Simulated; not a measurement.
# IrY2I8, r2SCAN: a self-consistent calculation at fixed positions

Program: an electronic-structure code (development build), plane waves with its own PAW datasets. The cell is a known structure type with other elements put in, at an estimated volume. It was generated, and needn't be a real material.

## Input

Lengths are in Å, energies in eV and positions fractional. Keys for the starting density, mixing and convergence are left out.

```yaml
crystal:
  lattice:
    - [5.291992, 0.0, 0.0]
    - [0.0, 5.291992, 0.0]
    - [0.0, 0.0, 13.81628]
  atoms:
    - { symbol: Ir, position: [0.0, 0.0, 0.5] }
    - { symbol: "Y", position: [0.0, 0.0, 0.80602] }
    - { symbol: "Y", position: [0.0, 0.0, 0.19398] }
    - { symbol: I, position: [0.5, 0.0, 0.0] }
    - { symbol: I, position: [0.0, 0.5, 0.0] }
    - { symbol: I, position: [0.0, 0.5, 0.61993] }
    - { symbol: I, position: [0.5, 0.0, 0.61993] }
    - { symbol: I, position: [0.0, 0.5, 0.38007] }
    - { symbol: I, position: [0.5, 0.0, 0.38007] }
    - { symbol: I, position: [0.5, 0.5, 0.80562] }
    - { symbol: I, position: [0.5, 0.5, 0.19438] }
kpoints:
  mp_grid: { grid: [4, 4, 2], shift: [0.5, 0.5, 0.0] }
magnetization:
  spin_polarized: false
scf:
  occupations: { method: methfessel_paxton, width: 0.047 }
  lower_state_search: "off"
hamiltonian:
  pseudopotentials: { kind: paw }
  xc: r2scan
basis:
  ecutwfc: 500
```

## Result

- Free energy: -79893.0117 eV per cell, -7263.0011 eV per atom (its zero depends on the PAW datasets)
- Energy extrapolated to zero smearing: -79893.0101 eV per cell
- Valence electrons: 175
- k-points at the start of the run: 6
- Spin: not polarised

Electrons near each atom are the smooth valence density's integral over a sphere (radii in Å: Ir 1.40, Y 1.40, I 1.40). The spheres may overlap, only waves up to 11 Å⁻¹ are summed, and the values aren't ionic charges.

| Atom | Electrons |
|---|---|
| Ir 1 | 15.44 |
| Y 2 | 8.41 |
| Y 3 | 8.41 |
| I 4 | 15.07 |
| I 5 | 15.07 |
| I 6 | 15.02 |
| I 7 | 15.02 |
| I 8 | 15.02 |
| I 9 | 15.02 |
| I 10 | 15.08 |
| I 11 | 15.08 |

Long-wave Fourier components of the smooth valence density, as its integral over the cell times exp(-iG·r), in electrons:

| h k l | d, Å | Re | Im |
|---|---|---|---|
| 0 0 1 | 13.816 | -13.2 | 0.00 |
| 0 0 2 | 6.908 | 12.8 | 0.00 |
| 0 1 0 | 5.292 | 1.17 | 0.00 |
| 1 0 0 | 5.292 | 1.17 | 0.00 |
| 0 1 1 | 4.942 | -17.9 | 0.00 |
| 0 1 -1 | 4.942 | -17.9 | 0.00 |
| 1 0 1 | 4.942 | -17.9 | 0.00 |
| 1 0 -1 | 4.942 | -17.9 | 0.00 |
| 0 0 3 | 4.605 | 11.9 | 0.00 |
| 0 1 2 | 4.201 | 21.9 | 0.00 |
| 0 1 -2 | 4.201 | 21.9 | 0.00 |
| 1 0 2 | 4.201 | 21.9 | 0.00 |
| 1 0 -2 | 4.201 | 21.9 | 0.00 |
| 1 1 0 | 3.742 | -23.1 | 0.00 |

This state isn't known to be the ground state.
